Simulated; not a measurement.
# Hg4Na4F6, a composed functional: a self-consistent calculation at fixed positions

Program: an electronic-structure code (development build), plane waves with its own PAW datasets. The cell is a known structure type with other elements put in, then strained and with its atoms displaced. It was generated, and needn't be a real material.

## Input

Lengths are in Å, energies in eV and positions fractional. Keys for the starting density, mixing and convergence are left out.

```yaml
crystal:
  lattice:
    - [6.346992, 0.03833, -0.013729]
    - [0.039199, 6.64747, 0.068449]
    - [-2.981734, 0.042092, 5.699777]
  atoms:
    - { symbol: Hg, position: [0.358939, 0.133309, 0.073686] }
    - { symbol: Hg, position: [0.646123, 0.621862, 0.414654] }
    - { symbol: Hg, position: [0.650518, 0.881287, 0.921215] }
    - { symbol: Hg, position: [0.330993, 0.364048, 0.577498] }
    - { symbol: Na, position: [0.135762, 0.828644, 0.409174] }
    - { symbol: Na, position: [0.842193, 0.322558, 0.092493] }
    - { symbol: Na, position: [0.872155, 0.140457, 0.577086] }
    - { symbol: Na, position: [0.143424, 0.664406, 0.894938] }
    - { symbol: F, position: [0.376612, 0.447018, 0.262639] }
    - { symbol: F, position: [0.617008, 0.897284, 0.234543] }
    - { symbol: F, position: [0.551382, 0.55473, 0.685987] }
    - { symbol: F, position: [0.393213, 0.082938, 0.772215] }
    - { symbol: F, position: [0.00857, 0.974787, 0.986333] }
    - { symbol: F, position: [0.989661, 0.540266, 0.5186] }
kpoints:
  mp_grid: { grid: [3, 3, 3], shift: [0.0, 0.5, 0.5] }
magnetization:
  spin_polarized: false
scf:
  occupations: { method: fermi_dirac, width: 0.0807 }
  lower_state_search: "off"
hamiltonian:
  pseudopotentials: { kind: paw }
  xc: { exchange: { b88: 0.47, rpw86: 0.53 }, correlation: pbe }
basis:
  ecutwfc: 420
```

## Result

- Free energy: -66341.8514 eV per cell, -4738.7037 eV per atom (its zero depends on the PAW datasets)
- Energy extrapolated to zero smearing: -66341.8284 eV per cell
- Valence electrons: 158
- k-points at the start of the run: 14
- Spin: not polarised

Electrons near each atom are the smooth valence density's integral over a sphere (radii in Å: Hg 1.40, Na 1.40, F 0.96). The spheres may overlap, only waves up to 11 Å⁻¹ are summed, and the values aren't ionic charges.

| Atom | Electrons |
|---|---|
| Hg 1 | 18.77 |
| Hg 2 | 19.02 |
| Hg 3 | 18.89 |
| Hg 4 | 19.17 |
| Na 5 | 8.22 |
| Na 6 | 8.20 |
| Na 7 | 8.22 |
| Na 8 | 8.26 |
| F 9 | 6.79 |
| F 10 | 6.78 |
| F 11 | 6.90 |
| F 12 | 6.84 |
| F 13 | 6.70 |
| F 14 | 6.75 |

Long-wave Fourier components of the smooth valence density, as its integral over the cell times exp(-iG·r), in electrons:

| h k l | d, Å | Re | Im |
|---|---|---|---|
| 0 1 0 | 6.646 | 0.46 | 1.74 |
| 0 0 1 | 5.692 | -1.72 | 0.37 |
| 1 0 0 | 5.617 | -27.5 | -2.75 |
| 1 0 -1 | 5.469 | -7.16 | -0.76 |
| 0 1 1 | 4.369 | 43.5 | 0.07 |
| 1 1 0 | 4.333 | -21.9 | 6.34 |
| 0 1 -1 | 4.279 | 39.5 | -4.26 |
| 1 -1 0 | 4.248 | 25.5 | 1.19 |
| 1 -1 -1 | 4.224 | -14.6 | -0.12 |
| 1 1 -1 | 4.222 | -6.96 | 3.44 |
| 0 2 0 | 3.323 | 9.23 | -2.30 |
| 1 0 1 | 3.303 | 2.21 | 2.40 |
| 1 0 -2 | 3.213 | 30.5 | 0.34 |
| 2 0 -1 | 3.172 | 0.62 | -3.47 |

This state isn't known to be the ground state.
